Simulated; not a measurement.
# F6NiNb, r2SCAN with spin-orbit coupling: a self-consistent calculation at fixed positions

Program: an electronic-structure code (development build), plane waves with its own PAW datasets. The cell is a known structure type with other elements put in, then strained and with its atoms displaced. It was generated, and needn't be a real material.

## Input

Lengths are in Å, energies in eV and positions fractional. Keys for the starting density, mixing and convergence are left out.

```yaml
crystal:
  lattice:
    - [2.741472, 4.564699, 0.013207]
    - [-2.687075, 4.533294, -0.11985]
    - [0.098177, -3.086485, 4.547197]
  atoms:
    - { symbol: F, position: [0.365301, 0.176243, 0.289654] }
    - { symbol: F, position: [0.742115, 0.355534, 0.280001] }
    - { symbol: F, position: [0.152032, 0.743115, 0.254611] }
    - { symbol: F, position: [0.62592, 0.824871, 0.711999] }
    - { symbol: F, position: [0.23433, 0.617689, 0.721055] }
    - { symbol: F, position: [0.809707, 0.240204, 0.718943] }
    - { symbol: Ni, position: [0.984579, 0.979263, 0.98377], spin: 2, spin_axis: [0.01786, -0.56152, 0.82727] }
    - { symbol: Nb, position: [0.495799, 0.4975, 0.509976], spin: -1, spin_axis: [0.01786, -0.56152, 0.82727] }
kpoints:
  mp_grid: { grid: [4, 4, 4], shift: [0.0, 0.5, 0.5] }
magnetization:
  noncollinear: true
  spin_orbit: true
scf:
  occupations: { method: fermi_dirac }
hamiltonian:
  pseudopotentials: { kind: paw_fr }
  xc: r2scan
basis:
  ecutwfc: 500
```

## Result

- Free energy: -15264.2764 eV per cell, -1908.0346 eV per atom (its zero depends on the PAW datasets)
- Energy extrapolated to zero smearing: -15264.2201 eV per cell
- Valence electrons: 73
- k-points at the start of the run: 64
- Spin: spinor wavefunctions
- Total spin moment of the cell: about (0.0, -0.6, 0.8) μB

Electrons near each atom are the smooth valence density's integral over a sphere (radii in Å: F 0.96, Ni 1.38, Nb 1.40). The spheres may overlap, only waves up to 11 Å⁻¹ are summed, and the values aren't ionic charges. The spin moments are the program's own, under a smooth weight round each atom that overlaps its neighbours', so an atom can show some of a neighbour's spin and they needn't add up to the total.

| Atom | Electrons | Spin moment (x, y, z), μB |
|---|---|---|
| F 1 | 6.88 | 0.00, 0.00, -0.01 |
| F 2 | 6.81 | 0.00, 0.01, -0.01 |
| F 3 | 6.76 | 0.00, -0.01, 0.02 |
| F 4 | 6.88 | 0.00, -0.01, 0.02 |
| F 5 | 6.81 | 0.00, -0.01, 0.01 |
| F 6 | 6.80 | 0.00, 0.01, -0.01 |
| Ni 7 | 17.28 | 0.03, -0.79, 1.16 |
| Nb 8 | 13.03 | -0.01, 0.20, -0.30 |

Long-wave Fourier components of the smooth valence density, as its integral over the cell times exp(-iG·r), in electrons:

| h k l | d, Å | Re | Im |
|---|---|---|---|
| 0 0 1 | 4.506 | -0.49 | 1.99 |
| 1 0 0 | 4.469 | 4.06 | 1.73 |
| 1 1 -1 | 4.342 | 5.66 | 1.48 |
| 0 1 0 | 4.309 | 3.55 | 1.13 |
| 0 1 -1 | 3.924 | 30.4 | 2.37 |
| 1 0 -1 | 3.795 | 31.3 | 0.43 |
| 1 1 0 | 3.732 | 29.8 | 6.58 |
| 1 0 1 | 2.782 | 13.9 | 0.96 |
| 1 1 -2 | 2.745 | 11.7 | 0.02 |
| 1 -1 0 | 2.712 | 5.56 | -0.82 |
| 0 1 1 | 2.661 | 12.2 | 3.64 |
| 2 1 -1 | 2.661 | 7.48 | 2.18 |
| 1 2 -1 | 2.632 | 2.68 | 3.07 |
| 0 1 -2 | 2.394 | 4.74 | -1.60 |

This state isn't known to be the ground state.
